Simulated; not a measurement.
# Mn2C2O6, r2SCAN: a self-consistent calculation at fixed positions

Program: an electronic-structure code (development build), plane waves with its own PAW datasets. The cell matches entry 1548822 of the Crystallography Open Database, at 1.046 times its volume per atom.

## Input

Lengths are in Å, energies in eV and positions fractional. Keys for the starting density, mixing and convergence are left out.

```yaml
crystal:
  lattice:
    - [2.42275805, 1.39878365, 5.29321619]
    - [-2.42275805, 1.39878365, 5.29321619]
    - [0.0, -2.79755714, 5.29321619]
  atoms:
    - { symbol: Mn, position: [0.0, 0.0, 0.0] }
    - { symbol: Mn, position: [0.5, 0.5, 0.5] }
    - { symbol: C, position: [0.25, 0.25, 0.25] }
    - { symbol: C, position: [0.75, 0.75, 0.75] }
    - { symbol: O, position: [0.5195, 0.9805, 0.25] }
    - { symbol: O, position: [0.25, 0.5195, 0.9805] }
    - { symbol: O, position: [0.9805, 0.25, 0.5195] }
    - { symbol: O, position: [0.4805, 0.0195, 0.75] }
    - { symbol: O, position: [0.75, 0.4805, 0.0195] }
    - { symbol: O, position: [0.0195, 0.75, 0.4805] }
kpoints:
  mp_grid: { grid: [5, 5, 5], shift: [0.0, 0.0, 0.0] }
magnetization:
  spin_polarized: false
scf:
  occupations: { method: fermi_dirac }
  lower_state_search: "off"
hamiltonian:
  pseudopotentials: { kind: paw }
  xc: r2scan
basis:
  ecutwfc: 500
```

## Result

- Free energy: -11717.0408 eV per cell, -1171.7041 eV per atom (its zero depends on the PAW datasets)
- Energy extrapolated to zero smearing: -11716.8079 eV per cell
- Valence electrons: 74
- k-points at the start of the run: 19
- Spin: not polarised

Electrons near each atom are the smooth valence density's integral over a sphere (radii in Å: Mn 1.40, C 1.06, O 0.95). The spheres may overlap, only waves up to 11 Å⁻¹ are summed, and the values aren't ionic charges.

| Atom | Electrons |
|---|---|
| Mn 1 | 14.01 |
| Mn 2 | 14.01 |
| C 3 | 5.70 |
| C 4 | 5.70 |
| O 5 | 5.93 |
| O 6 | 5.93 |
| O 7 | 5.93 |
| O 8 | 5.93 |
| O 9 | 5.93 |
| O 10 | 5.93 |

Long-wave Fourier components of the smooth valence density, as its integral over the cell times exp(-iG·r), in electrons:

| h k l | d, Å | Re | Im |
|---|---|---|---|
| 0 1 1 | 3.710 | 10.6 | 0.00 |
| 1 0 1 | 3.710 | 10.6 | 0.00 |
| 1 1 0 | 3.710 | 10.6 | 0.00 |
| 1 2 1 | 2.884 | 30.4 | 0.00 |
| 2 1 1 | 2.884 | 30.4 | 0.00 |
| 1 1 2 | 2.884 | 30.4 | 0.00 |
| 2 2 2 | 2.647 | -8.73 | 0.00 |
| 1 -1 0 | 2.423 | 11.7 | 0.00 |
| 0 1 -1 | 2.423 | 11.7 | 0.00 |
| 1 0 -1 | 2.423 | 11.7 | 0.00 |
| 0 2 1 | 2.203 | 15.1 | 0.00 |
| 2 0 1 | 2.203 | -15.1 | 0.00 |
| 1 2 0 | 2.203 | -15.1 | 0.00 |
| 2 1 0 | 2.203 | 15.1 | 0.00 |

This state isn't known to be the ground state.
